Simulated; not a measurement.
# Ca2Al2F10, r2SCAN: a self-consistent calculation at fixed positions

Program: an electronic-structure code (development build), plane waves with its own PAW datasets. The cell is strained, with displaced atoms. It was generated, and needn't be a real material.

## Input

Lengths are in Å, energies in eV and positions fractional. Keys for the starting density, mixing and convergence are left out.

```yaml
crystal:
  lattice:
    - [4.280622, 3.097125, -0.003592]
    - [4.304567, -3.130148, -0.00357]
    - [3.070668, -0.011767, -6.569544]
  atoms:
    - { symbol: Ca, position: [0.561892, 0.472076, 0.748187] }
    - { symbol: Ca, position: [0.447143, 0.5376, 0.256018] }
    - { symbol: Al, position: [0.01331, 0.989699, 0.001278] }
    - { symbol: Al, position: [0.988241, 0.972309, 0.528774] }
    - { symbol: F, position: [0.957804, 0.021836, 0.79198] }
    - { symbol: F, position: [0.039205, 0.985826, 0.237043] }
    - { symbol: F, position: [0.755818, 0.259089, 0.013398] }
    - { symbol: F, position: [0.761165, 0.294245, 0.460221] }
    - { symbol: F, position: [0.287209, 0.720713, 0.972683] }
    - { symbol: F, position: [0.318793, 0.754011, 0.52586] }
    - { symbol: F, position: [0.794231, 0.778145, 0.085524] }
    - { symbol: F, position: [0.207891, 0.274032, 0.372431] }
    - { symbol: F, position: [0.261849, 0.169688, 0.86194] }
    - { symbol: F, position: [0.801387, 0.692838, 0.588619] }
kpoints:
  mp_grid: { grid: [4, 4, 3], shift: [0.0, 0.5, 0.5] }
magnetization:
  spin_polarized: false
scf:
  occupations: { method: fermi_dirac }
  lower_state_search: "off"
hamiltonian:
  pseudopotentials: { kind: paw }
  xc: r2scan
basis:
  ecutwfc: 500
```

## Result

- Free energy: -12844.3326 eV per cell, -917.4523 eV per atom (its zero depends on the PAW datasets)
- Energy extrapolated to zero smearing: -12844.3326 eV per cell
- Valence electrons: 96
- k-points at the start of the run: 24
- Spin: not polarised

Electrons near each atom are the smooth valence density's integral over a sphere (radii in Å: Ca 1.40, Al 1.40, F 0.96). The spheres may overlap, only waves up to 11 Å⁻¹ are summed, and the values aren't ionic charges.

| Atom | Electrons |
|---|---|
| Ca 1 | 9.02 |
| Ca 2 | 8.67 |
| Al 3 | 7.70 |
| Al 4 | 3.52 |
| F 5 | 6.92 |
| F 6 | 6.84 |
| F 7 | 6.88 |
| F 8 | 6.81 |
| F 9 | 6.87 |
| F 10 | 6.82 |
| F 11 | 6.86 |
| F 12 | 6.80 |
| F 13 | 6.85 |
| F 14 | 6.85 |

Long-wave Fourier components of the smooth valence density, as its integral over the cell times exp(-iG·r), in electrons:

| h k l | d, Å | Re | Im |
|---|---|---|---|
| 0 0 1 | 6.567 | 2.06 | 0.44 |
| 0 1 0 | 4.877 | -1.43 | 0.81 |
| 1 0 0 | 4.844 | 2.58 | 0.83 |
| 0 1 1 | 4.535 | 8.26 | 1.73 |
| 1 0 1 | 4.509 | -1.87 | -1.82 |
| 1 1 1 | 4.221 | 7.54 | 4.82 |
| 1 1 0 | 3.887 | 27.0 | -7.28 |
| 0 1 -1 | 3.495 | 7.71 | -0.91 |
| 1 0 -1 | 3.483 | 4.83 | 2.47 |
| 1 1 2 | 3.289 | 0.07 | 0.50 |
| 0 0 2 | 3.284 | 4.23 | 5.27 |
| 0 1 2 | 3.138 | 20.8 | 9.34 |
| 1 0 2 | 3.129 | 18.7 | 6.29 |
| 1 -1 0 | 3.114 | 19.6 | -1.46 |

This state isn't known to be the ground state.
